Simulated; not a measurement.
# Ca2SeBr6, r2SCAN: a self-consistent calculation at fixed positions

Program: an electronic-structure code (development build), plane waves with its own PAW datasets. The cell is a known structure type with other elements put in, at an estimated volume. It was generated, and needn't be a real material.

## Input

Lengths are in Å, energies in eV and positions fractional. Keys for the starting density, mixing and convergence are left out.

```yaml
crystal:
  lattice:
    - [0.0, 5.089138, 5.089138]
    - [5.089138, 0.0, 5.089138]
    - [5.089138, 5.089138, 0.0]
  atoms:
    - { symbol: Ca, position: [0.25, 0.25, 0.25] }
    - { symbol: Ca, position: [0.75, 0.75, 0.75] }
    - { symbol: Se, position: [0.0, 0.0, 0.0] }
    - { symbol: Br, position: [0.755, 0.245, 0.245] }
    - { symbol: Br, position: [0.245, 0.755, 0.245] }
    - { symbol: Br, position: [0.245, 0.755, 0.755] }
    - { symbol: Br, position: [0.755, 0.245, 0.755] }
    - { symbol: Br, position: [0.245, 0.245, 0.755] }
    - { symbol: Br, position: [0.755, 0.755, 0.245] }
kpoints:
  mp_grid: { grid: [3, 3, 3], shift: [0.0, 0.0, 0.0] }
magnetization:
  spin_polarized: false
scf:
  occupations: { method: fermi_dirac }
  lower_state_search: "off"
hamiltonian:
  pseudopotentials: { kind: paw }
  xc: r2scan
basis:
  ecutwfc: 500
```

## Result

- Free energy: -25885.2515 eV per cell, -2876.1391 eV per atom (its zero depends on the PAW datasets)
- Energy extrapolated to zero smearing: -25885.1557 eV per cell
- Valence electrons: 78
- k-points at the start of the run: 4
- Spin: not polarised

Electrons near each atom are the smooth valence density's integral over a sphere (radii in Å: Ca 1.40, Se 1.40, Br 1.40). The spheres may overlap, only waves up to 11 Å⁻¹ are summed, and the values aren't ionic charges.

| Atom | Electrons |
|---|---|
| Ca 1 | 8.13 |
| Ca 2 | 8.13 |
| Se 3 | 15.23 |
| Br 4 | 6.13 |
| Br 5 | 6.13 |
| Br 6 | 6.13 |
| Br 7 | 6.13 |
| Br 8 | 6.13 |
| Br 9 | 6.13 |

Long-wave Fourier components of the smooth valence density, as its integral over the cell times exp(-iG·r), in electrons:

| h k l | d, Å | Re | Im |
|---|---|---|---|
| 0 0 1 | 5.876 | 15.1 | 0.00 |
| 0 1 0 | 5.876 | 15.1 | 0.00 |
| 1 0 0 | 5.876 | 15.1 | 0.00 |
| 1 1 1 | 5.876 | 15.1 | 0.00 |
| 0 1 1 | 5.089 | 9.21 | 0.00 |
| 1 0 1 | 5.089 | 9.21 | 0.00 |
| 1 1 0 | 5.089 | 9.21 | 0.00 |
| 0 1 -1 | 3.599 | 16.8 | 0.00 |
| 1 0 -1 | 3.599 | 16.8 | 0.00 |
| 1 1 2 | 3.599 | 16.8 | 0.00 |
| 1 -1 0 | 3.599 | 16.8 | 0.00 |
| 1 2 1 | 3.599 | 16.8 | 0.00 |
| 2 1 1 | 3.599 | 16.8 | 0.00 |
| 0 1 2 | 3.069 | 10.7 | 0.00 |

This state isn't known to be the ground state.
